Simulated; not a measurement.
# Si2Fe4V2, PBE: a self-consistent calculation at fixed positions

Program: an electronic-structure code (development build), plane waves with its own PAW datasets. The cell is strained, with displaced atoms. It was generated, and needn't be a real material.

## Input

Lengths are in Å, energies in eV and positions fractional. Keys for the starting density, mixing and convergence are left out.

```yaml
crystal:
  lattice:
    - [-2.773537, 0.043156, 2.790346]
    - [2.866973, -0.170956, 2.883782]
    - [-0.214112, 5.891553, -0.1278]
  atoms:
    - { symbol: Si, position: [0.936296, 0.040325, 0.490716] }
    - { symbol: Si, position: [0.51574, 0.453182, 0.01987] }
    - { symbol: Fe, position: [0.982283, 0.481511, 0.233012] }
    - { symbol: Fe, position: [0.475039, 0.04786, 0.751881] }
    - { symbol: Fe, position: [0.958119, 0.408329, 0.730912] }
    - { symbol: Fe, position: [0.499371, 0.984192, 0.220063] }
    - { symbol: V, position: [0.040703, 0.032073, 0.993246] }
    - { symbol: V, position: [0.544006, 0.475121, 0.486108] }
kpoints:
  mp_grid: { grid: [5, 5, 3], shift: [0.5, 0.0, 0.5] }
magnetization:
  spin_polarized: false
scf:
  occupations: { method: fermi_dirac }
  lower_state_search: "off"
hamiltonian:
  pseudopotentials: { kind: paw }
  xc: pbe
basis:
  ecutwfc: 420
```

## Result

- Free energy: -25018.7591 eV per cell, -3127.3449 eV per atom (its zero depends on the PAW datasets)
- Energy extrapolated to zero smearing: -25018.6198 eV per cell
- Valence electrons: 98
- k-points at the start of the run: 38
- Spin: not polarised

Electrons near each atom are the smooth valence density's integral over a sphere (radii in Å: Si 1.40, Fe 1.40, V 1.40). The spheres may overlap, only waves up to 11 Å⁻¹ are summed, and the values aren't ionic charges.

| Atom | Electrons |
|---|---|
| Si 1 | 4.30 |
| Si 2 | 4.15 |
| Fe 3 | 16.44 |
| Fe 4 | 16.43 |
| Fe 5 | 16.60 |
| Fe 6 | 16.34 |
| V 7 | 12.93 |
| V 8 | 12.76 |

Long-wave Fourier components of the smooth valence density, as the integral over the cell of the density times exp(-iG·r), in electrons:

| h k l | d, Å | Re | Im |
|---|---|---|---|
| 0 0 1 | 5.875 | 2.73 | -0.78 |
| 0 1 0 | 4.056 | 1.51 | -16.2 |
| 1 0 0 | 3.933 | -0.46 | 3.98 |
| 0 1 -1 | 3.475 | 7.37 | -2.57 |
| 1 0 1 | 3.302 | 12.4 | -4.63 |
| 1 0 -1 | 3.236 | 11.5 | -6.14 |
| 0 1 1 | 3.215 | 26.8 | 3.20 |
| 0 0 2 | 2.938 | -25.7 | -7.11 |
| 1 1 0 | 2.834 | -23.3 | -14.6 |
| 1 -1 0 | 2.813 | -25.9 | -3.97 |
| 1 -1 1 | 2.613 | 1.04 | 2.79 |
| 1 1 -1 | 2.596 | -5.99 | -4.53 |
| 1 1 1 | 2.511 | -0.14 | 0.79 |
| 0 1 -2 | 2.479 | -0.06 | 5.48 |

This state isn't known to be the ground state. Spin polarisation was switched off, and a magnetic state may lie much lower.
